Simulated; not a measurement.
# Li2B2O4, PBEsol: a self-consistent calculation at fixed positions

Program: an electronic-structure code (development build), plane waves with its own PAW datasets. The cell is strained, with displaced atoms. It was generated, and needn't be a real material.

## Input

Lengths are in Å, energies in eV and positions fractional. Keys for the starting density, mixing and convergence are left out.

```yaml
crystal:
  lattice:
    - [-0.053937, 4.13174, 0.03503]
    - [4.229676, -0.053937, 0.053479]
    - [2.046377, 2.011723, -3.199802]
  atoms:
    - { symbol: Li, position: [0.48905, 0.494761, 0.016481] }
    - { symbol: Li, position: [0.244517, 0.756462, 0.500373] }
    - { symbol: B, position: [0.992764, 0.997036, 0.001883] }
    - { symbol: B, position: [0.765488, 0.249716, 0.477538] }
    - { symbol: O, position: [0.382742, 0.28321, 0.740812] }
    - { symbol: O, position: [0.730764, 0.131838, 0.24461] }
    - { symbol: O, position: [0.881788, 0.965714, 0.74321] }
    - { symbol: O, position: [0.038302, 0.628867, 0.262443] }
kpoints:
  mp_grid: { grid: [5, 5, 6], shift: [0.0, 0.5, 0.5] }
magnetization:
  spin_polarized: false
scf:
  occupations: { method: fermi_dirac, width: 0.0543 }
  lower_state_search: "off"
hamiltonian:
  pseudopotentials: { kind: paw }
  xc: pbesol
basis:
  ecutwfc: 420
```

## Result

- Free energy: -2963.8753 eV per cell, -370.4844 eV per atom (its zero depends on the PAW datasets)
- Energy extrapolated to zero smearing: -2963.8753 eV per cell
- Valence electrons: 36
- k-points at the start of the run: 75
- Spin: not polarised

Electrons near each atom are the smooth valence density's integral over a sphere (radii in Å: Li 1.40, B 1.15, O 0.95). The spheres may overlap, only waves up to 11 Å⁻¹ are summed, and the values aren't ionic charges.

| Atom | Electrons |
|---|---|
| Li 1 | 3.80 |
| Li 2 | 4.01 |
| B 3 | 4.93 |
| B 4 | 5.13 |
| O 5 | 5.92 |
| O 6 | 6.07 |
| O 7 | 6.00 |
| O 8 | 5.94 |

Long-wave Fourier components of the smooth valence density, as the integral over the cell of the density times exp(-iG·r), in electrons:

| h k l | d, Å | Re | Im |
|---|---|---|---|
| 0 1 0 | 3.584 | 3.22 | -3.30 |
| 1 0 0 | 3.511 | 3.75 | 3.01 |
| 0 1 1 | 3.501 | 3.02 | 3.19 |
| 1 0 1 | 3.457 | 2.67 | -3.11 |
| 0 0 1 | 3.243 | -0.69 | -0.36 |
| 1 -1 0 | 2.994 | 0.09 | -0.12 |
| 1 1 1 | 2.917 | 0.04 | -0.93 |
| 1 -1 1 | 2.206 | 4.71 | 11.9 |
| 1 1 0 | 2.202 | 5.21 | 11.7 |
| 1 -1 -1 | 2.193 | 3.73 | -11.1 |
| 1 1 2 | 2.137 | 3.71 | -11.4 |
| 0 2 1 | 2.114 | -5.09 | 0.39 |
| 2 0 1 | 2.065 | -4.88 | 0.84 |
| 0 1 -1 | 1.945 | -3.12 | -3.70 |

This state isn't known to be the ground state.
